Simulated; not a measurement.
# Si2S2Hf2Nd4Zn4, PBE: a self-consistent calculation at fixed positions

Program: an electronic-structure code (development build), plane waves with its own PAW datasets. The cell is a stack of two films. It was generated, and needn't be a real material.

## Input

Lengths are in Å, energies in eV and positions fractional. Keys for the starting density, mixing and convergence are left out.

```yaml
crystal:
  lattice:
    - [3.579856, -0.000568, -0.002054]
    - [0.000568, -3.570579, -0.000519]
    - [-0.013417, 0.003393, 23.340021]
  atoms:
    - { symbol: Si, position: [0.262905, 0.794737, 0.280761] }
    - { symbol: Si, position: [0.716235, 0.313249, 0.282548] }
    - { symbol: S, position: [0.709567, 0.774317, 0.159329] }
    - { symbol: S, position: [0.161796, 0.304099, 0.076431] }
    - { symbol: Hf, position: [0.759694, 0.825996, 0.04518] }
    - { symbol: Hf, position: [0.21026, 0.276726, 0.203579] }
    - { symbol: Nd, position: [0.339526, 0.38443, 0.465278] }
    - { symbol: Nd, position: [0.382998, 0.388655, 0.622988] }
    - { symbol: Nd, position: [0.419079, 0.502691, 0.792441] }
    - { symbol: Nd, position: [0.320144, 0.399935, 0.939405] }
    - { symbol: Zn, position: [0.927404, 0.899563, 0.396062] }
    - { symbol: Zn, position: [0.819885, 0.916404, 0.547546] }
    - { symbol: Zn, position: [0.842521, 0.996048, 0.718122] }
    - { symbol: Zn, position: [0.818118, 0.891418, 0.87038] }
kpoints:
  mp_grid: { grid: [5, 5, 1], shift: [0.5, 0.5, 0.0] }
magnetization:
  spin_polarized: false
scf:
  occupations: { method: fermi_dirac }
  lower_state_search: "off"
hamiltonian:
  pseudopotentials: { kind: paw }
  xc: pbe
basis:
  ecutwfc: 420
```

## Result

- Free energy: -77116.8532 eV per cell, -5508.3467 eV per atom (its zero depends on the PAW datasets)
- Energy extrapolated to zero smearing: -77115.6538 eV per cell
- Valence electrons: 176
- k-points at the start of the run: 13
- Spin: not polarised

Electrons near each atom are the smooth valence density's integral over a sphere (radii in Å: Si 1.40, S 1.32, Hf 1.40, Nd 1.40, Zn 1.40). The spheres may overlap, only waves up to 11 Å⁻¹ are summed, and the values aren't ionic charges.

| Atom | Electrons |
|---|---|
| Si 1 | 3.65 |
| Si 2 | 3.60 |
| S 3 | 5.45 |
| S 4 | 5.59 |
| Hf 5 | 24.06 |
| Hf 6 | 24.22 |
| Nd 7 | 11.62 |
| Nd 8 | 11.56 |
| Nd 9 | 11.64 |
| Nd 10 | 11.61 |
| Zn 11 | 11.15 |
| Zn 12 | 11.26 |
| Zn 13 | 11.21 |
| Zn 14 | 11.38 |

Long-wave Fourier components of the smooth valence density, as its integral over the cell times exp(-iG·r), in electrons:

| h k l | d, Å | Re | Im |
|---|---|---|---|
| 0 0 1 | 23.340 | 17.1 | -5.65 |
| 0 0 2 | 11.670 | 6.02 | -14.3 |
| 0 0 3 | 7.780 | -13.6 | -2.63 |
| 0 0 4 | 5.835 | 11.5 | 6.54 |
| 0 0 5 | 4.668 | 22.6 | -20.0 |
| 0 0 6 | 3.890 | -15.1 | -38.5 |
| 1 0 0 | 3.580 | 7.09 | 6.49 |
| 0 1 0 | 3.571 | 10.4 | -0.39 |
| 1 0 -1 | 3.539 | 14.6 | 19.6 |
| 1 0 1 | 3.538 | -17.8 | -3.73 |
| 0 1 -1 | 3.530 | 8.97 | 9.51 |
| 0 1 1 | 3.529 | -12.0 | 9.70 |
| 1 0 -2 | 3.424 | -1.44 | 19.2 |
| 1 0 2 | 3.421 | -0.64 | 22.6 |

This state isn't known to be the ground state.
